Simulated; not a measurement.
# H2Se, r2SCAN: a self-consistent calculation at fixed positions

Program: an electronic-structure code (development build), plane waves with its own PAW datasets. The cell is a known structure type with other elements put in, at an estimated volume, with no exact symmetry. It was generated, and needn't be a real material.

## Input

Lengths are in Å, energies in eV and positions fractional. Keys for the starting density, mixing and convergence are left out.

```yaml
crystal:
  lattice:
    - [0.02626248, 2.84452286, 2.86827361]
    - [2.919618, -0.07049014, 2.96502724]
    - [3.00931555, 3.03097302, -0.16018668]
  atoms:
    - { symbol: H, position: [0.146433, 0.330674, 0.271158] }
    - { symbol: H, position: [0.671531, 0.700554, 0.776918] }
    - { symbol: Se, position: [0.941246, 0.072895, 0.964207] }
kpoints:
  mp_grid: { grid: [5, 5, 5], shift: [0.0, 0.5, 0.0] }
magnetization:
  spin_polarized: false
scf:
  occupations: { method: fermi_dirac }
  lower_state_search: "off"
hamiltonian:
  pseudopotentials: { kind: paw }
  xc: r2scan
basis:
  ecutwfc: 500
```

## Result

- Free energy: -5506.0996 eV per cell, -1835.3665 eV per atom (its zero depends on the PAW datasets)
- Energy extrapolated to zero smearing: -5506.0890 eV per cell
- Valence electrons: 18
- k-points at the start of the run: 63
- Spin: not polarised

Electrons near each atom are the smooth valence density's integral over a sphere (radii in Å: H 0.66, Se 1.40). The spheres may overlap, only waves up to 11 Å⁻¹ are summed, and the values aren't ionic charges.

| Atom | Electrons |
|---|---|
| H 1 | 0.39 |
| H 2 | 0.42 |
| Se 3 | 14.57 |

Long-wave Fourier components of the smooth valence density, as the integral over the cell of the density times exp(-iG·r), in electrons:

| h k l | d, Å | Re | Im |
|---|---|---|---|
| 0 0 1 | 3.600 | 11.7 | 2.68 |
| 0 1 0 | 3.458 | 10.0 | -5.18 |
| 1 1 1 | 3.353 | 11.7 | 1.66 |
| 1 0 0 | 3.313 | 10.7 | 4.17 |
| 1 1 0 | 2.988 | 9.80 | -1.51 |
| 1 0 1 | 2.963 | 7.87 | 5.59 |
| 0 1 1 | 2.949 | 9.41 | -2.24 |
| 0 1 -1 | 2.200 | 7.25 | -5.25 |
| 1 1 2 | 2.131 | 8.32 | 3.02 |
| 1 0 -1 | 2.119 | 8.57 | 1.65 |
| 1 2 1 | 2.079 | 8.10 | -2.38 |
| 1 -1 0 | 2.052 | 5.85 | 6.18 |
| 2 1 1 | 2.020 | 7.16 | 4.26 |
| 1 1 -1 | 1.859 | 6.69 | -2.32 |

This state isn't known to be the ground state.
